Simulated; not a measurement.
# Mn2W3, r2SCAN: a self-consistent calculation at fixed positions

Program: an electronic-structure code (development build), plane waves with its own PAW datasets. The system is an isolated atom, molecule or cluster in a periodic box.

## Input

Lengths are in Å, energies in eV and positions fractional. Keys for the starting density, mixing and convergence are left out.

```yaml
crystal:
  lattice:
    - [12.972391, 0.0, 0.0]
    - [0.0, 12.992814, 0.0]
    - [0.0, 0.0, 13.404187]
  atoms:
    - { symbol: Mn, position: [0.498792421, 0.474496995, 0.536562722] }
    - { symbol: W, position: [0.538912035, 0.544695002, 0.339697252] }
    - { symbol: W, position: [0.648995681, 0.350452593, 0.602094424] }
    - { symbol: W, position: [0.489967522, 0.649547407, 0.660302748] }
    - { symbol: Mn, position: [0.351004319, 0.435961705, 0.342800457] }
kpoints:
  mp_grid: { grid: [1, 1, 1], shift: [0.0, 0.0, 0.0] }
magnetization:
  spin_polarized: false
scf:
  occupations: { method: fermi_dirac, width: 0.0159 }
  lower_state_search: "off"
hamiltonian:
  pseudopotentials: { kind: paw }
  xc: r2scan
basis:
  ecutwfc: 500
```

## Result

- Free energy: -38961.4830 eV per cell, -7792.2966 eV per atom (its zero depends on the PAW datasets)
- Energy extrapolated to zero smearing: -38961.4830 eV per cell
- Valence electrons: 72
- k-points at the start of the run: 1
- Spin: not polarised

Electrons near each atom are the smooth valence density's integral over a sphere (radii in Å: Mn 1.40, W 1.40). The spheres may overlap, only waves up to 11 Å⁻¹ are summed, and the values aren't ionic charges.

| Atom | Electrons |
|---|---|
| Mn 1 | 13.98 |
| W 2 | 11.85 |
| W 3 | 11.86 |
| W 4 | 11.82 |
| Mn 5 | 13.80 |

Long-wave Fourier components of the smooth valence density, as its integral over the cell times exp(-iG·r), in electrons:

| h k l | d, Å | Re | Im |
|---|---|---|---|
| 0 0 1 | 13.404 | -47.6 | -0.71 |
| 0 1 0 | 12.993 | -56.8 | -4.33 |
| 1 0 0 | 12.972 | -57.9 | 1.37 |
| 0 1 1 | 9.329 | 34.3 | 13.1 |
| 0 1 -1 | 9.329 | 41.6 | -0.96 |
| 1 0 1 | 9.322 | 26.1 | -4.20 |
| 1 0 -1 | 9.322 | 51.0 | -2.15 |
| 1 1 0 | 9.180 | 50.0 | 0.04 |
| 1 -1 0 | 9.180 | 42.5 | 3.91 |
| 1 1 1 | 7.574 | -21.7 | 3.95 |
| 1 1 -1 | 7.574 | -48.9 | -6.51 |
| 1 -1 1 | 7.574 | -22.3 | -11.7 |
| 1 -1 -1 | 7.574 | -32.5 | 15.5 |
| 0 0 2 | 6.702 | 0.42 | -5.01 |

This state isn't known to be the ground state.
